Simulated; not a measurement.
# Rb2Ga14, r2SCAN: a self-consistent calculation at fixed positions

Program: an electronic-structure code (development build), plane waves with its own PAW datasets. The cell is strained, with displaced atoms. It was generated, and needn't be a real material.

## Input

Lengths are in Å, energies in eV and positions fractional. Keys for the starting density, mixing and convergence are left out.

```yaml
crystal:
  lattice:
    - [6.725071, -0.091659, -0.12192]
    - [-3.441914, 5.847623, 0.044226]
    - [-3.564839, 1.951888, 9.944718]
  atoms:
    - { symbol: Rb, position: [0.208545, 0.792695, 0.5811] }
    - { symbol: Rb, position: [0.787226, 0.178984, 0.414091] }
    - { symbol: Ga, position: [0.176346, 0.793313, 0.950048] }
    - { symbol: Ga, position: [0.184913, 0.438848, 0.938191] }
    - { symbol: Ga, position: [0.552435, 0.792911, 0.935878] }
    - { symbol: Ga, position: [0.804798, 0.151937, 0.078827] }
    - { symbol: Ga, position: [0.387864, 0.162116, 0.045846] }
    - { symbol: Ga, position: [0.820874, 0.569785, 0.056619] }
    - { symbol: Ga, position: [0.459229, 0.563951, 0.374401] }
    - { symbol: Ga, position: [0.552676, 0.464458, 0.640039] }
    - { symbol: Ga, position: [0.20111, 0.787485, 0.218457] }
    - { symbol: Ga, position: [0.204117, 0.186861, 0.221618] }
    - { symbol: Ga, position: [0.774695, 0.772535, 0.226371] }
    - { symbol: Ga, position: [0.779361, 0.195381, 0.766013] }
    - { symbol: Ga, position: [0.197327, 0.211488, 0.736385] }
    - { symbol: Ga, position: [0.797185, 0.824186, 0.769464] }
kpoints:
  mp_grid: { grid: [3, 3, 2], shift: [0.0, 0.0, 0.5] }
magnetization:
  spin_polarized: false
scf:
  occupations: { method: fermi_dirac }
  lower_state_search: "off"
hamiltonian:
  pseudopotentials: { kind: paw }
  xc: r2scan
basis:
  ecutwfc: 500
```

## Result

- Free energy: -59620.7387 eV per cell, -3726.2962 eV per atom (its zero depends on the PAW datasets)
- Energy extrapolated to zero smearing: -59620.6850 eV per cell
- Valence electrons: 200
- k-points at the start of the run: 9
- Spin: not polarised

Electrons near each atom are the smooth valence density's integral over a sphere (radii in Å: Rb 1.40, Ga 1.40). The spheres may overlap, only waves up to 11 Å⁻¹ are summed, and the values aren't ionic charges.

| Atom | Electrons |
|---|---|
| Rb 1 | 7.47 |
| Rb 2 | 7.45 |
| Ga 3 | 12.20 |
| Ga 4 | 12.11 |
| Ga 5 | 12.15 |
| Ga 6 | 12.04 |
| Ga 7 | 12.09 |
| Ga 8 | 12.07 |
| Ga 9 | 11.87 |
| Ga 10 | 11.98 |
| Ga 11 | 12.04 |
| Ga 12 | 11.96 |
| Ga 13 | 11.97 |
| Ga 14 | 11.94 |
| Ga 15 | 11.90 |
| Ga 16 | 12.03 |

Long-wave Fourier components of the smooth valence density, as the integral over the cell of the density times exp(-iG·r), in electrons:

| h k l | d, Å | Re | Im |
|---|---|---|---|
| 0 0 1 | 9.884 | 46.9 | 0.56 |
| 1 -1 -1 | 5.804 | -2.13 | -2.91 |
| 0 1 0 | 5.699 | 1.18 | 6.18 |
| 1 0 0 | 5.606 | -2.16 | -1.69 |
| 1 0 -1 | 5.421 | 20.2 | -1.59 |
| 1 -1 0 | 5.418 | 20.6 | 5.01 |
| 0 1 1 | 5.390 | 21.2 | 2.97 |
| 0 0 2 | 4.942 | -11.5 | -8.25 |
| 1 -1 -2 | 4.674 | 0.06 | 1.31 |
| 0 1 -1 | 4.582 | -0.07 | 6.22 |
| 1 0 1 | 4.469 | 4.29 | -4.73 |
| 1 0 -2 | 4.199 | -20.3 | -1.73 |
| 0 1 2 | 4.133 | -31.3 | -0.39 |
| 1 -1 1 | 4.120 | -24.3 | -0.91 |

This state isn't known to be the ground state.
